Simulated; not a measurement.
# C2, HSE06: a self-consistent calculation at fixed positions

Program: an electronic-structure code (development build), plane waves with its own PAW datasets. The cell is a known structure type with other elements put in, then strained and with its atoms displaced. It was generated, and needn't be a real material.

## Input

Lengths are in Å, energies in eV and positions fractional. Keys for the starting density, mixing and convergence are left out.

```yaml
crystal:
  lattice:
    - [1.986898, -0.005037, -0.025071]
    - [1.000781, -2.948463, -0.060362]
    - [0.11455, -0.039767, -2.367377]
  atoms:
    - { symbol: C, position: [0.154147, 0.745136, 0.729425] }
    - { symbol: C, position: [0.85484, 0.264984, 0.273939] }
kpoints:
  mp_grid: { grid: [7, 4, 5], shift: [0, 0, 0] }
magnetization:
  spin_polarized: false
scf:
  occupations: { method: fermi_dirac }
hamiltonian:
  pseudopotentials: { kind: paw }
  xc: hse06
basis:
  ecutwfc: 420
```

## Result

The hybrid ran on the mesh above. Its free energy and density were then corrected to a 9×6×7 mesh, by adding the change that a PBE run showed between the two meshes.

- Free energy: -493.1042 eV per cell, -246.5521 eV per atom (its zero depends on the PAW datasets)
- Valence electrons: 8
- k-points at the start of the run: 71
- Spin: not polarised

Electrons near each atom are the smooth valence density's integral over a sphere (radii in Å: C 1.06). The spheres may overlap, only waves up to 11 Å⁻¹ are summed, and the values aren't ionic charges.

| Atom | Electrons |
|---|---|
| C 1 | 3.51 |
| C 2 | 3.51 |

Long-wave Fourier components of the smooth valence density, as its integral over the cell times exp(-iG·r), in electrons:

| h k l | d, Å | Re | Im |
|---|---|---|---|
| 0 1 0 | 2.945 | -0.26 | 0.01 |
| 0 0 1 | 2.365 | -0.41 | 0.00 |
| 1 1 0 | 1.881 | 1.41 | -0.08 |
| 1 0 0 | 1.878 | 1.09 | -0.03 |
| 0 1 1 | 1.874 | -1.79 | 0.08 |
| 0 1 -1 | 1.815 | 1.63 | -0.03 |
| 1 1 1 | 1.524 | -0.67 | 0.05 |
| 1 0 1 | 1.506 | 0.59 | -0.02 |
| 0 2 0 | 1.472 | -0.67 | 0.04 |
| 1 0 -1 | 1.438 | -0.55 | 0.01 |
| 1 1 -1 | 1.426 | 0.30 | -0.01 |
| 1 2 0 | 1.397 | -0.34 | 0.03 |
| 1 -1 0 | 1.393 | -0.38 | 0.00 |
| 0 2 1 | 1.269 | 0.07 | 0.00 |

This state isn't known to be the ground state.
